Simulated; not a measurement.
# Au3Cd3Ce3, a composed functional: a self-consistent calculation at fixed positions

Program: an electronic-structure code (development build), plane waves with its own PAW datasets. The cell is a slab in vacuum. It was generated, and needn't be a real material.

## Input

Lengths are in Å, energies in eV and positions fractional. Keys for the starting density, mixing and convergence are left out.

```yaml
crystal:
  lattice:
    - [7.887692, 0.0, 0.0]
    - [0.00641, -4.052095, 0.0]
    - [0.0, 0.0, 22.0903945]
  atoms:
    - { symbol: Au, position: [0.55502, 0.996116, 0.60582414] }
    - { symbol: Cd, position: [0.300199, 0.477645, 0.61521738] }
    - { symbol: Cd, position: [0.204095, 0.54907, 0.38478263] }
    - { symbol: Cd, position: [0.685992, 0.497406, 0.52841474] }
    - { symbol: Au, position: [0.045543, 0.488307, 0.50116436] }
    - { symbol: Au, position: [0.548266, 0.495585, 0.40016754] }
    - { symbol: Ce, position: [0.954566, 0.959716, 0.60396318] }
    - { symbol: Ce, position: [0.359124, 0.013982, 0.48311096] }
    - { symbol: Ce, position: [0.822041, 0.005965, 0.42663134] }
kpoints:
  mp_grid: { grid: [3, 5, 1], shift: [0.0, 0.5, 0.0] }
magnetization:
  spin_polarized: false
scf:
  occupations: { method: fermi_dirac }
  lower_state_search: "off"
hamiltonian:
  pseudopotentials: { kind: paw }
  xc:
    exchange: { pbe: { weight: 1.0, kappa: 1.216, mu: 0.1515 } }
    correlation: pbe
efield:
  axis: 3
  dipole_correction: true
basis:
  ecutwfc: 420
```

## Result

- Free energy: -83257.4359 eV per cell, -9250.8262 eV per atom (its zero depends on the PAW datasets)
- Energy extrapolated to zero smearing: -83256.9465 eV per cell
- Valence electrons: 153
- k-points at the start of the run: 8
- Spin: not polarised

Electrons near each atom are the smooth valence density's integral over a sphere (radii in Å: Au 1.40, Cd 1.40, Ce 1.40). The spheres may overlap, only waves up to 11 Å⁻¹ are summed, and the values aren't ionic charges.

| Atom | Electrons |
|---|---|
| Au 1 | 17.81 |
| Cd 2 | 18.70 |
| Cd 3 | 18.73 |
| Cd 4 | 18.85 |
| Au 5 | 17.88 |
| Au 6 | 17.86 |
| Ce 7 | 9.27 |
| Ce 8 | 9.29 |
| Ce 9 | 9.30 |

Long-wave Fourier components of the smooth valence density, as the integral over the cell of the density times exp(-iG·r), in electrons:

| h k l | d, Å | Re | Im |
|---|---|---|---|
| 0 0 1 | 22.090 | -130 | 4.88 |
| 0 0 2 | 11.045 | 71.6 | -6.97 |
| 1 0 0 | 7.888 | -16.8 | -8.21 |
| 1 0 1 | 7.428 | 9.82 | -1.10 |
| 1 0 -1 | 7.428 | 14.2 | 7.57 |
| 0 0 3 | 7.364 | -7.63 | 5.55 |
| 1 0 2 | 6.419 | 4.00 | 14.7 |
| 1 0 -2 | 6.419 | -4.06 | 1.97 |
| 0 0 4 | 5.523 | -33.9 | -2.38 |
| 1 0 3 | 5.383 | -19.1 | -23.9 |
| 1 0 -3 | 5.383 | -8.29 | -13.5 |
| 1 0 4 | 4.524 | 29.6 | 22.5 |
| 1 0 -4 | 4.524 | 16.6 | 19.0 |
| 0 0 5 | 4.418 | 39.7 | 0.29 |

This state isn't known to be the ground state. Spin polarisation was switched off, and a magnetic state may lie much lower.
